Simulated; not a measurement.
# Pb2Ti2O6, PBE +U: a self-consistent calculation at fixed positions

Program: an electronic-structure code (development build), plane waves with its own PAW datasets. The cell matches entry 2107528 of the Crystallography Open Database, at 1.019 times its volume per atom.

## Input

Lengths are in Å, energies in eV and positions fractional. Keys for the starting density, mixing and convergence are left out.

```yaml
crystal:
  lattice:
    - [3.97523198, 3.97523198, 0.0]
    - [3.97523198, -3.97523198, 0.0]
    - [0.0, 0.0, 4.04144728]
  atoms:
    - { symbol: Pb, position: [0.0, 0.0, 0.0] }
    - { symbol: Pb, position: [0.5, 0.5, 0.0] }
    - { symbol: Ti, position: [0.0, 0.5, 0.523] }
    - { symbol: Ti, position: [0.5, 0.0, 0.523] }
    - { symbol: O, position: [0.0, 0.5, 0.061] }
    - { symbol: O, position: [0.5, 0.0, 0.061] }
    - { symbol: O, position: [0.25, 0.25, 0.563] }
    - { symbol: O, position: [0.75, 0.75, 0.563] }
    - { symbol: O, position: [0.25, 0.75, 0.563] }
    - { symbol: O, position: [0.75, 0.25, 0.563] }
kpoints:
  mp_grid: { grid: [3, 3, 5], shift: [0.5, 0.5, 0.5] }
magnetization:
  spin_polarized: true
scf:
  occupations: { method: fermi_dirac }
hamiltonian:
  pseudopotentials: { kind: paw }
  xc: pbe
  hubbard:
    projectors: all-electron-ortho-atomic
    sites: [{ species: Ti, l: d, u_eff: 2.39 }]
basis:
  ecutwfc: 420
```

## Result

- Free energy: -32220.6847 eV per cell, -3222.0685 eV per atom (its zero depends on the PAW datasets)
- Energy extrapolated to zero smearing: -32220.6847 eV per cell
- Valence electrons: 88
- k-points at the start of the run: 9
- Spin: collinear, with every site's spin moment under 0.01 μB

Electrons near each atom are the smooth valence density's integral over a sphere (radii in Å: Pb 1.40, Ti 1.40, O 0.95). The spheres may overlap, only waves up to 11 Å⁻¹ are summed, and the values aren't ionic charges.

| Atom | Electrons |
|---|---|
| Pb 1 | 11.77 |
| Pb 2 | 11.77 |
| Ti 3 | 11.70 |
| Ti 4 | 11.70 |
| O 5 | 5.68 |
| O 6 | 5.68 |
| O 7 | 5.69 |
| O 8 | 5.69 |
| O 9 | 5.69 |
| O 10 | 5.69 |

Long-wave Fourier components of the smooth valence density, as its integral over the cell times exp(-iG·r), in electrons:

| h k l | d, Å | Re | Im |
|---|---|---|---|
| 0 0 1 | 4.041 | -7.63 | 6.52 |
| 1 1 0 | 3.975 | -8.63 | 0.00 |
| 1 -1 0 | 3.975 | -8.63 | 0.00 |
| 1 1 1 | 2.834 | 19.4 | 1.30 |
| 1 1 -1 | 2.834 | 19.4 | -1.30 |
| 1 -1 1 | 2.834 | 19.4 | 1.30 |
| 1 -1 -1 | 2.834 | 19.4 | -1.30 |
| 0 2 0 | 2.811 | 18.7 | 0.00 |
| 2 0 0 | 2.811 | 18.7 | 0.00 |
| 0 2 1 | 2.308 | 19.8 | -6.75 |
| 0 2 -1 | 2.308 | 19.8 | 6.75 |
| 2 0 1 | 2.308 | 19.8 | -6.75 |
| 2 0 -1 | 2.308 | 19.8 | 6.75 |
| 0 0 2 | 2.021 | 31.0 | -15.8 |

This state isn't known to be the ground state.
